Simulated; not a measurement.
# CoAgF3, a composed functional: a self-consistent calculation at fixed positions

Program: an electronic-structure code (development build), plane waves with its own PAW datasets. The cell is a known structure type with other elements put in, at an estimated volume. It was generated, and needn't be a real material.

## Input

Lengths are in Å, energies in eV and positions fractional. Keys for the starting density, mixing and convergence are left out.

```yaml
crystal:
  lattice:
    - [3.778105, 0.0, 0.0]
    - [0.0, 3.778105, 0.0]
    - [0.0, 0.0, 3.778105]
  atoms:
    - { symbol: Co, position: [0.0, 0.0, 0.0], spin: 3.0 }
    - { symbol: Ag, position: [0.5, 0.5, 0.5] }
    - { symbol: F, position: [0.5, 0.0, 0.0] }
    - { symbol: F, position: [0.0, 0.5, 0.0] }
    - { symbol: F, position: [0.0, 0.0, 0.5] }
kpoints:
  mp_grid: { grid: [5, 5, 5], shift: [0, 0, 0] }
magnetization:
  spin_polarized: true
scf:
  occupations: { method: fermi_dirac }
hamiltonian:
  pseudopotentials: { kind: paw }
  xc: { exchange: pbe, correlation: pbe, exx: { coeff: 0.065 } }
basis:
  ecutwfc: 420
```

## Result

- Free energy: -15139.9267 eV per cell, -3027.9853 eV per atom (its zero depends on the PAW datasets)
- Energy extrapolated to zero smearing: -15139.9215 eV per cell
- Valence electrons: 57
- k-points at the start of the run: 10
- Spin: collinear
- Total spin moment of the cell: about 3.0 μB

Electrons near each atom are the smooth valence density's integral over a sphere (radii in Å: Co 1.39, Ag 1.40, F 0.96). The spheres may overlap, only waves up to 11 Å⁻¹ are summed, and the values aren't ionic charges. The spin moments are the program's own, from other spheres that don't overlap.

| Atom | Electrons | Spin moment, μB |
|---|---|---|
| Co 1 | 17.69 | 2.52 |
| Ag 2 | 17.78 | 0.00 |
| F 3 | 6.79 | 0.09 |
| F 4 | 6.79 | 0.09 |
| F 5 | 6.79 | 0.09 |

Long-wave Fourier components of the smooth valence density, as its integral over the cell times exp(-iG·r), in electrons:

| h k l | d, Å | Re | Im |
|---|---|---|---|
| 0 0 1 | 3.778 | 5.22 | 0.00 |
| 0 1 0 | 3.778 | 5.22 | 0.00 |
| 1 0 0 | 3.778 | 5.22 | 0.00 |
| 0 1 1 | 2.671 | 18.3 | 0.00 |
| 0 1 -1 | 2.671 | 18.2 | 0.00 |
| 1 0 1 | 2.671 | 18.2 | 0.00 |
| 1 0 -1 | 2.671 | 18.3 | 0.00 |
| 1 1 0 | 2.671 | 18.2 | 0.00 |
| 1 -1 0 | 2.671 | 18.3 | 0.00 |
| 1 1 1 | 2.181 | -12.3 | 0.00 |
| 1 1 -1 | 2.181 | -12.3 | 0.00 |
| 1 -1 1 | 2.181 | -12.3 | 0.00 |
| 1 -1 -1 | 2.181 | -12.2 | 0.00 |
| 0 0 2 | 1.889 | 28.3 | 0.00 |

This state isn't known to be the ground state.
